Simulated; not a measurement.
# LuS2, PBE: a self-consistent calculation at fixed positions

Program: an electronic-structure code (development build), plane waves with its own PAW datasets. The system is an isolated atom, molecule or cluster in a periodic box.

## Input

Lengths are in Å, energies in eV and positions fractional. Keys for the starting density, mixing and convergence are left out.

```yaml
crystal:
  lattice:
    - [14.454938, 0.0, 0.0]
    - [0.0, 14.454938, 0.0]
    - [0.0, 0.0, 14.454938]
  atoms:
    - { symbol: Lu, position: [0.5, 0.5, 0.5] }
    - { symbol: S, position: [0.5, 0.435430071, 0.335217284] }
    - { symbol: S, position: [0.5, 0.564569929, 0.664782716] }
kpoints:
  mp_grid: { grid: [1, 1, 1], shift: [0.0, 0.0, 0.0] }
magnetization:
  spin_polarized: true
scf:
  occupations: { method: gaussian, width: 0.0161 }
hamiltonian:
  pseudopotentials: { kind: paw }
  xc: pbe
basis:
  ecutwfc: 420
```

## Result

- Free energy: -16534.4417 eV per cell, -5511.4806 eV per atom (its zero depends on the PAW datasets)
- Energy extrapolated to zero smearing: -16534.4417 eV per cell
- Valence electrons: 37
- k-points at the start of the run: 1
- Spin: collinear
- Total spin moment of the cell: about -1.0 μB

Electrons near each atom are the smooth valence density's integral over a sphere (radii in Å: Lu 1.40, S 1.32). The spheres may overlap, only waves up to 11 Å⁻¹ are summed, and the values aren't ionic charges. The spin moments are the program's own, from other spheres that don't overlap.

| Atom | Electrons | Spin moment, μB |
|---|---|---|
| Lu 1 | 22.68 | 0.03 |
| S 2 | 5.08 | -0.33 |
| S 3 | 5.08 | -0.33 |

Long-wave Fourier components of the smooth valence density, as its integral over the cell times exp(-iG·r), in electrons:

| h k l | d, Å | Re | Im |
|---|---|---|---|
| 0 0 1 | 14.455 | -30.0 | 0.00 |
| 0 1 0 | 14.455 | -35.1 | 0.00 |
| 1 0 0 | 14.455 | -36.0 | 0.00 |
| 0 1 1 | 10.221 | 24.7 | 0.00 |
| 0 1 -1 | 10.221 | 32.9 | 0.00 |
| 1 0 1 | 10.221 | 29.3 | 0.00 |
| 1 0 -1 | 10.221 | 29.3 | 0.00 |
| 1 1 0 | 10.221 | 34.2 | 0.00 |
| 1 -1 0 | 10.221 | 34.2 | 0.00 |
| 1 1 1 | 8.346 | -24.3 | 0.00 |
| 1 1 -1 | 8.346 | -32.1 | 0.00 |
| 1 -1 1 | 8.346 | -32.1 | 0.00 |
| 1 -1 -1 | 8.346 | -24.3 | 0.00 |
| 0 0 2 | 7.228 | 17.0 | 0.00 |

This state isn't known to be the ground state.
